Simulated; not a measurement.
# K2CoBr6, r2SCAN: a self-consistent calculation at fixed positions

Program: an electronic-structure code (development build), plane waves with its own PAW datasets. The cell is a known structure type with other elements put in, then strained and with its atoms displaced. It was generated, and needn't be a real material.

## Input

Lengths are in Å, energies in eV and positions fractional. Keys for the starting density, mixing and convergence are left out.

```yaml
crystal:
  lattice:
    - [0.014158, 5.172027, 5.207793]
    - [5.242405, -0.014685, 5.236636]
    - [5.278046, 5.236511, -0.050326]
  atoms:
    - { symbol: K, position: [0.252222, 0.253603, 0.23826] }
    - { symbol: K, position: [0.74984, 0.745914, 0.756571] }
    - { symbol: Co, position: [0.015076, 0.012307, 0.988086] }
    - { symbol: Br, position: [0.771487, 0.241464, 0.246422] }
    - { symbol: Br, position: [0.24338, 0.761908, 0.249766] }
    - { symbol: Br, position: [0.252164, 0.761483, 0.751116] }
    - { symbol: Br, position: [0.756029, 0.233394, 0.757866] }
    - { symbol: Br, position: [0.241627, 0.247675, 0.753845] }
    - { symbol: Br, position: [0.749561, 0.755593, 0.2507] }
kpoints:
  mp_grid: { grid: [3, 3, 3], shift: [0.5, 0.0, 0.5] }
magnetization:
  spin_polarized: false
scf:
  occupations: { method: fermi_dirac }
  lower_state_search: "off"
hamiltonian:
  pseudopotentials: { kind: paw }
  xc: r2scan
basis:
  ecutwfc: 500
```

## Result

- Free energy: -24982.6051 eV per cell, -2775.8450 eV per atom (its zero depends on the PAW datasets)
- Energy extrapolated to zero smearing: -24982.4621 eV per cell
- Valence electrons: 77
- k-points at the start of the run: 14
- Spin: not polarised

Electrons near each atom are the smooth valence density's integral over a sphere (radii in Å: K 1.40, Co 1.39, Br 1.40). The spheres may overlap, only waves up to 11 Å⁻¹ are summed, and the values aren't ionic charges.

| Atom | Electrons |
|---|---|
| K 1 | 7.77 |
| K 2 | 7.77 |
| Co 3 | 16.19 |
| Br 4 | 6.00 |
| Br 5 | 6.00 |
| Br 6 | 6.00 |
| Br 7 | 6.00 |
| Br 8 | 6.03 |
| Br 9 | 5.96 |

Long-wave Fourier components of the smooth valence density, as its integral over the cell times exp(-iG·r), in electrons:

| h k l | d, Å | Re | Im |
|---|---|---|---|
| 0 0 1 | 6.106 | 16.9 | 1.14 |
| 0 1 0 | 6.050 | 17.1 | -1.17 |
| 1 1 1 | 6.028 | 15.4 | -1.49 |
| 1 0 0 | 6.006 | 16.7 | -1.48 |
| 0 1 1 | 5.253 | 11.5 | -0.63 |
| 1 1 0 | 5.247 | 11.2 | -3.42 |
| 1 0 1 | 5.211 | 11.4 | -0.76 |
| 0 1 -1 | 3.726 | 17.3 | -2.74 |
| 1 0 -1 | 3.720 | 17.3 | -2.08 |
| 1 1 2 | 3.717 | 17.4 | 0.72 |
| 1 2 1 | 3.705 | 17.2 | -1.45 |
| 1 -1 0 | 3.682 | 17.6 | 0.57 |
| 2 1 1 | 3.670 | 17.1 | -3.90 |
| 1 1 -1 | 3.182 | 11.7 | -3.11 |

This state isn't known to be the ground state.
